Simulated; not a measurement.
# CeOHF3, PBE: a self-consistent calculation at fixed positions

Program: an electronic-structure code (development build), plane waves with its own PAW datasets. The system is an isolated atom, molecule or cluster in a periodic box.

## Input

Lengths are in Å, energies in eV and positions fractional. Keys for the starting density, mixing and convergence are left out.

```yaml
crystal:
  lattice:
    - [13.152366, 0.0, 0.0]
    - [0.0, 11.979594, 0.0]
    - [0.0, 0.0, 12.378147]
  atoms:
    - { symbol: Ce, position: [0.531490466, 0.486858086, 0.505465475] }
    - { symbol: O, position: [0.38174223, 0.641256382, 0.489141729] }
    - { symbol: H, position: [0.326755121, 0.619844989, 0.443801345] }
    - { symbol: F, position: [0.610871498, 0.580968891, 0.347192758] }
    - { symbol: F, position: [0.673244879, 0.358743618, 0.510930269] }
    - { symbol: F, position: [0.460643218, 0.410130753, 0.652807242] }
kpoints:
  mp_grid: { grid: [1, 1, 1], shift: [0.0, 0.0, 0.0] }
magnetization:
  spin_polarized: false
scf:
  occupations: { method: fermi_dirac }
  lower_state_search: "off"
hamiltonian:
  pseudopotentials: { kind: paw }
  xc: pbe
basis:
  ecutwfc: 420
```

## Result

- Free energy: -9585.2054 eV per cell, -1597.5342 eV per atom (its zero depends on the PAW datasets)
- Energy extrapolated to zero smearing: -9585.1230 eV per cell
- Valence electrons: 40
- k-points at the start of the run: 1
- Spin: not polarised

Electrons near each atom are the smooth valence density's integral over a sphere (radii in Å: Ce 1.40, O 0.95, H 0.66, F 0.96). The spheres may overlap, only waves up to 11 Å⁻¹ are summed, and the values aren't ionic charges.

| Atom | Electrons |
|---|---|
| Ce 1 | 9.05 |
| O 2 | 5.66 |
| H 3 | 1.10 |
| F 4 | 6.55 |
| F 5 | 6.57 |
| F 6 | 6.60 |

Long-wave Fourier components of the smooth valence density, as its integral over the cell times exp(-iG·r), in electrons:

| h k l | d, Å | Re | Im |
|---|---|---|---|
| 1 0 0 | 13.152 | -30.9 | 6.39 |
| 0 0 1 | 12.378 | -32.6 | 0.12 |
| 0 1 0 | 11.980 | -31.5 | -1.36 |
| 1 0 1 | 9.014 | 28.9 | -6.32 |
| 1 0 -1 | 9.014 | 20.4 | -3.77 |
| 1 1 0 | 8.857 | 30.8 | -4.73 |
| 1 -1 0 | 8.857 | 19.5 | -5.84 |
| 0 1 1 | 8.608 | 32.2 | 1.24 |
| 0 1 -1 | 8.608 | 18.4 | 1.22 |
| 1 1 1 | 7.203 | -36.2 | 6.02 |
| 1 1 -1 | 7.203 | -17.2 | 1.92 |
| 1 -1 1 | 7.203 | -11.2 | 4.19 |
| 1 -1 -1 | 7.203 | -15.0 | 4.29 |
| 2 0 0 | 6.576 | 11.6 | -6.06 |

This state isn't known to be the ground state.
